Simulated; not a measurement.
# ScP2O8, PBE: a self-consistent calculation at fixed positions

Program: an electronic-structure code (development build), plane waves with its own PAW datasets. The cell is a crystal's, with a point defect. It was generated, and needn't be a real material.

## Input

Lengths are in Å, energies in eV and positions fractional. Keys for the starting density, mixing and convergence are left out.

```yaml
crystal:
  lattice:
    - [-3.314869, 3.360672, 2.902612]
    - [3.388132, -3.315199, 2.934149]
    - [3.272375, 3.272704, -2.851006]
  atoms:
    - { symbol: Sc, position: [0.130075, 0.869282, 0.246849] }
    - { symbol: P, position: [0.619397, 0.383812, 0.271858] }
    - { symbol: P, position: [0.382096, 0.634105, 0.75449] }
    - { symbol: O, position: [0.293663, 0.196192, 0.062389] }
    - { symbol: O, position: [0.20449, 0.631083, 0.935438] }
    - { symbol: O, position: [0.642646, 0.204145, 0.450234] }
    - { symbol: O, position: [0.186994, 0.260967, 0.555454] }
    - { symbol: O, position: [0.724513, 0.788037, 0.916945] }
    - { symbol: O, position: [0.786613, 0.716524, 0.430739] }
    - { symbol: O, position: [0.378154, 0.801395, 0.584988] }
    - { symbol: O, position: [0.800491, 0.362776, 0.057623] }
kpoints:
  mp_grid: { grid: [4, 4, 4], shift: [0.0, 0.5, 0.5] }
magnetization:
  spin_polarized: false
scf:
  occupations: { method: fermi_dirac }
  lower_state_search: "off"
hamiltonian:
  pseudopotentials: { kind: paw }
  xc: pbe
basis:
  ecutwfc: 420
```

## Result

- Free energy: -8185.6865 eV per cell, -744.1533 eV per atom (its zero depends on the PAW datasets)
- Energy extrapolated to zero smearing: -8185.4898 eV per cell
- Valence electrons: 69
- k-points at the start of the run: 32
- Spin: not polarised

Electrons near each atom are the smooth valence density's integral over a sphere (radii in Å: Sc 1.40, P 1.39, O 0.95). The spheres may overlap, only waves up to 11 Å⁻¹ are summed, and the values aren't ionic charges.

| Atom | Electrons |
|---|---|
| Sc 1 | 9.65 |
| P 2 | 9.32 |
| P 3 | 9.31 |
| O 4 | 5.84 |
| O 5 | 5.77 |
| O 6 | 5.69 |
| O 7 | 5.62 |
| O 8 | 5.78 |
| O 9 | 5.84 |
| O 10 | 5.86 |
| O 11 | 5.53 |

Long-wave Fourier components of the smooth valence density, as its integral over the cell times exp(-iG·r), in electrons:

| h k l | d, Å | Re | Im |
|---|---|---|---|
| 1 -1 0 | 4.730 | -0.81 | -8.26 |
| 0 0 1 | 4.669 | -0.23 | -6.65 |
| 0 1 0 | 4.444 | -0.70 | 5.92 |
| 1 0 0 | 4.416 | -1.57 | -4.94 |
| 0 1 -1 | 4.347 | 0.53 | 5.45 |
| 1 0 -1 | 4.335 | 0.57 | 4.48 |
| 1 -1 -1 | 3.329 | 16.4 | -0.47 |
| 1 -1 1 | 3.316 | -17.7 | -1.19 |
| 1 1 -1 | 2.917 | -0.58 | 7.00 |
| 1 -2 0 | 2.679 | 6.93 | -4.35 |
| 0 1 1 | 2.672 | -7.30 | -2.83 |
| 1 0 1 | 2.662 | 5.67 | -5.34 |
| 2 -1 0 | 2.660 | 5.89 | -2.79 |
| 1 -2 1 | 2.654 | 8.67 | 4.05 |

This state isn't known to be the ground state.
